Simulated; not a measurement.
# Ca2Cl2F2MnZn3, PBE: a self-consistent calculation at fixed positions

Program: an electronic-structure code (development build), plane waves with its own PAW datasets. The cell is a stack of two films. It was generated, and needn't be a real material.

## Input

Lengths are in Å, energies in eV and positions fractional. Keys for the starting density, mixing and convergence are left out.

```yaml
crystal:
  lattice:
    - [3.868187, 0.009227, -0.004048]
    - [0.009227, 3.9864, 0.030836]
    - [-0.011788, 0.089801, 11.681375]
  atoms:
    - { symbol: Ca, position: [0.895376, 0.408042, 0.063118] }
    - { symbol: Ca, position: [0.390608, 0.918228, 0.436277] }
    - { symbol: Cl, position: [0.893783, 0.38636, 0.329753] }
    - { symbol: Cl, position: [0.388869, 0.910595, 0.158455] }
    - { symbol: F, position: [0.382917, 0.409687, 0.545601] }
    - { symbol: F, position: [0.886042, 0.922764, 0.538417] }
    - { symbol: Mn, position: [0.161697, 0.36037, 0.696276] }
    - { symbol: Zn, position: [0.631978, 0.86555, 0.705934] }
    - { symbol: Zn, position: [0.150916, 0.866336, 0.87116] }
    - { symbol: Zn, position: [0.639886, 0.370542, 0.872534] }
kpoints:
  mp_grid: { grid: [5, 5, 2], shift: [0.0, 0.5, 0.5] }
magnetization:
  spin_polarized: false
scf:
  occupations: { method: fermi_dirac }
  lower_state_search: "off"
hamiltonian:
  pseudopotentials: { kind: paw }
  xc: pbe
basis:
  ecutwfc: 420
```

## Result

- Free energy: -21272.5780 eV per cell, -2127.2578 eV per atom (its zero depends on the PAW datasets)
- Energy extrapolated to zero smearing: -21272.4414 eV per cell
- Valence electrons: 99
- k-points at the start of the run: 25
- Spin: not polarised

Electrons near each atom are the smooth valence density's integral over a sphere (radii in Å: Ca 1.40, Cl 1.28, F 0.96, Mn 1.40, Zn 1.40). The spheres may overlap, only waves up to 11 Å⁻¹ are summed, and the values aren't ionic charges.

| Atom | Electrons |
|---|---|
| Ca 1 | 8.48 |
| Ca 2 | 8.44 |
| Cl 3 | 6.24 |
| Cl 4 | 6.22 |
| F 5 | 6.71 |
| F 6 | 6.71 |
| Mn 7 | 14.23 |
| Zn 8 | 11.20 |
| Zn 9 | 11.18 |
| Zn 10 | 11.30 |

Long-wave Fourier components of the smooth valence density, as its integral over the cell times exp(-iG·r), in electrons:

| h k l | d, Å | Re | Im |
|---|---|---|---|
| 0 0 1 | 11.680 | -4.75 | 26.5 |
| 0 0 2 | 5.840 | -3.24 | 0.62 |
| 0 1 0 | 3.986 | -0.59 | -3.29 |
| 0 0 3 | 3.893 | -5.67 | -4.34 |
| 1 0 0 | 3.868 | -0.36 | -3.72 |
| 0 1 1 | 3.790 | -5.28 | -3.66 |
| 0 1 -1 | 3.755 | -7.39 | -0.41 |
| 1 0 -1 | 3.674 | 1.75 | 6.80 |
| 1 0 1 | 3.670 | 8.11 | 4.61 |
| 0 1 2 | 3.316 | -1.40 | 3.97 |
| 0 1 -2 | 3.269 | 3.79 | -2.07 |
| 1 0 -2 | 3.228 | 1.84 | 3.58 |
| 1 0 2 | 3.222 | -0.96 | -0.20 |
| 0 0 4 | 2.920 | -8.77 | 6.36 |

This state isn't known to be the ground state.
